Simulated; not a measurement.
# Pt3Na2, PBE: a self-consistent calculation at fixed positions

Program: an electronic-structure code (development build), plane waves with its own PAW datasets. The cell is a crystal's, with a point defect. It was generated, and needn't be a real material.

## Input

Lengths are in Å, energies in eV and positions fractional. Keys for the starting density, mixing and convergence are left out.

```yaml
crystal:
  lattice:
    - [-0.073585, 3.774974, 3.77904]
    - [3.614618, 0.037002, 3.668453]
    - [3.713139, 3.762909, -0.06152]
  atoms:
    - { symbol: Pt, position: [0.005083, 0.509758, 0.510566] }
    - { symbol: Pt, position: [0.514284, 0.454069, 0.991451] }
    - { symbol: Pt, position: [0.501407, 0.997078, 0.50147] }
    - { symbol: Na, position: [0.109013, 0.133392, 0.13935] }
    - { symbol: Na, position: [0.890588, 0.880274, 0.870589] }
kpoints:
  mp_grid: { grid: [4, 4, 4], shift: [0.0, 0.0, 0.5] }
magnetization:
  spin_polarized: false
scf:
  occupations: { method: fermi_dirac }
  lower_state_search: "off"
hamiltonian:
  pseudopotentials: { kind: paw }
  xc: pbe
basis:
  ecutwfc: 420
```

## Result

- Free energy: -40542.2274 eV per cell, -8108.4455 eV per atom (its zero depends on the PAW datasets)
- Energy extrapolated to zero smearing: -40542.1536 eV per cell
- Valence electrons: 72
- k-points at the start of the run: 32
- Spin: not polarised

Electrons near each atom are the smooth valence density's integral over a sphere (radii in Å: Pt 1.40, Na 1.40). The spheres may overlap, only waves up to 11 Å⁻¹ are summed, and the values aren't ionic charges.

| Atom | Electrons |
|---|---|
| Pt 1 | 16.93 |
| Pt 2 | 16.94 |
| Pt 3 | 16.94 |
| Na 4 | 8.35 |
| Na 5 | 8.38 |

Long-wave Fourier components of the smooth valence density, as its integral over the cell times exp(-iG·r), in electrons:

| h k l | d, Å | Re | Im |
|---|---|---|---|
| 1 0 0 | 4.388 | -2.35 | 0.95 |
| 0 0 1 | 4.370 | -3.98 | 1.51 |
| 1 1 1 | 4.273 | 30.7 | 2.03 |
| 0 1 0 | 4.217 | -2.76 | -3.29 |
| 1 1 0 | 3.751 | -11.7 | 3.59 |
| 1 0 1 | 3.750 | -12.2 | 1.49 |
| 0 1 1 | 3.698 | -13.0 | -5.98 |
| 1 0 -1 | 2.696 | 2.83 | 1.43 |
| 2 1 1 | 2.670 | -22.0 | -2.36 |
| 1 1 2 | 2.643 | -22.0 | 6.34 |
| 0 1 -1 | 2.635 | 3.27 | -2.59 |
| 1 -1 0 | 2.624 | 2.22 | -2.97 |
| 1 2 1 | 2.575 | -19.9 | -1.11 |
| 2 1 0 | 2.295 | -14.5 | 0.38 |

This state isn't known to be the ground state.
